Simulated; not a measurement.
# FeO3La, LDA with spin-orbit coupling: a self-consistent calculation at fixed positions

Program: an electronic-structure code (development build), plane waves with its own PAW datasets. The cell is strained, with displaced atoms. It was generated, and needn't be a real material.

## Input

Lengths are in Å, energies in eV and positions fractional. Keys for the starting density, mixing and convergence are left out.

```yaml
crystal:
  lattice:
    - [3.93687, -0.021992, -0.002425]
    - [-0.021992, 3.938946, 0.00234]
    - [-0.002425, 0.00234, 3.90697]
  atoms:
    - { symbol: Fe, position: [0.509347, 0.453282, 0.575103], spin: 4, spin_axis: [-0.00062, 0.0006, 1.0] }
    - { symbol: O, position: [0.556041, 0.493858, 0.012686] }
    - { symbol: O, position: [0.041268, 0.458733, 0.524813] }
    - { symbol: O, position: [0.504503, 0.005254, 0.574932] }
    - { symbol: La, position: [0.982132, 0.988966, 0.963482] }
kpoints:
  mp_grid: { grid: [5, 5, 5], shift: [0.0, 0.5, 0.0] }
magnetization:
  noncollinear: true
  spin_orbit: true
scf:
  occupations: { method: fermi_dirac, width: 0.0175 }
hamiltonian:
  pseudopotentials: { kind: paw_fr }
  xc: lda
basis:
  ecutwfc: 420
```

## Result

- Free energy: -12170.8805 eV per cell, -2434.1761 eV per atom (its zero depends on the PAW datasets)
- Energy extrapolated to zero smearing: -12170.8783 eV per cell
- Valence electrons: 45
- k-points at the start of the run: 125
- Spin: spinor wavefunctions
- Total spin moment of the cell: about (2.5, -0.1, 0.3) μB

Electrons near each atom are the smooth valence density's integral over a sphere (radii in Å: Fe 1.40, O 0.95, La 1.40). The spheres may overlap, only waves up to 11 Å⁻¹ are summed, and the values aren't ionic charges. The spin moments are the program's own, under a smooth weight round each atom that overlaps its neighbours', so an atom can show some of a neighbour's spin and they needn't add up to the total.

| Atom | Electrons | Spin moment (x, y, z), μB |
|---|---|---|
| Fe 1 | 17.15 | 2.06, -0.09, 0.28 |
| O 2 | 5.70 | 0.34, -0.01, 0.05 |
| O 3 | 5.65 | 0.24, -0.01, 0.03 |
| O 4 | 5.71 | 0.30, -0.01, 0.04 |
| La 5 | 8.17 | 0.00, 0.00, 0.00 |

Long-wave Fourier components of the smooth valence density, as its integral over the cell times exp(-iG·r), in electrons:

| h k l | d, Å | Re | Im |
|---|---|---|---|
| 0 1 0 | 3.939 | -11.4 | -4.99 |
| 1 0 0 | 3.937 | -12.0 | 2.02 |
| 0 0 1 | 3.907 | -10.3 | 9.87 |
| 1 -1 0 | 2.800 | 9.68 | -3.11 |
| 0 1 1 | 2.776 | 10.2 | 1.80 |
| 1 0 -1 | 2.775 | 8.88 | 7.36 |
| 0 1 -1 | 2.772 | 7.02 | 6.32 |
| 1 0 1 | 2.771 | 8.58 | -2.83 |
| 1 1 0 | 2.769 | 9.45 | 2.09 |
| 1 -1 -1 | 2.278 | 2.65 | -2.26 |
| 1 -1 1 | 2.274 | 4.82 | 2.11 |
| 1 1 -1 | 2.259 | 5.15 | -5.07 |
| 1 1 1 | 2.259 | 2.60 | -0.62 |
| 0 2 0 | 1.969 | 16.5 | 6.21 |

This state isn't known to be the ground state.
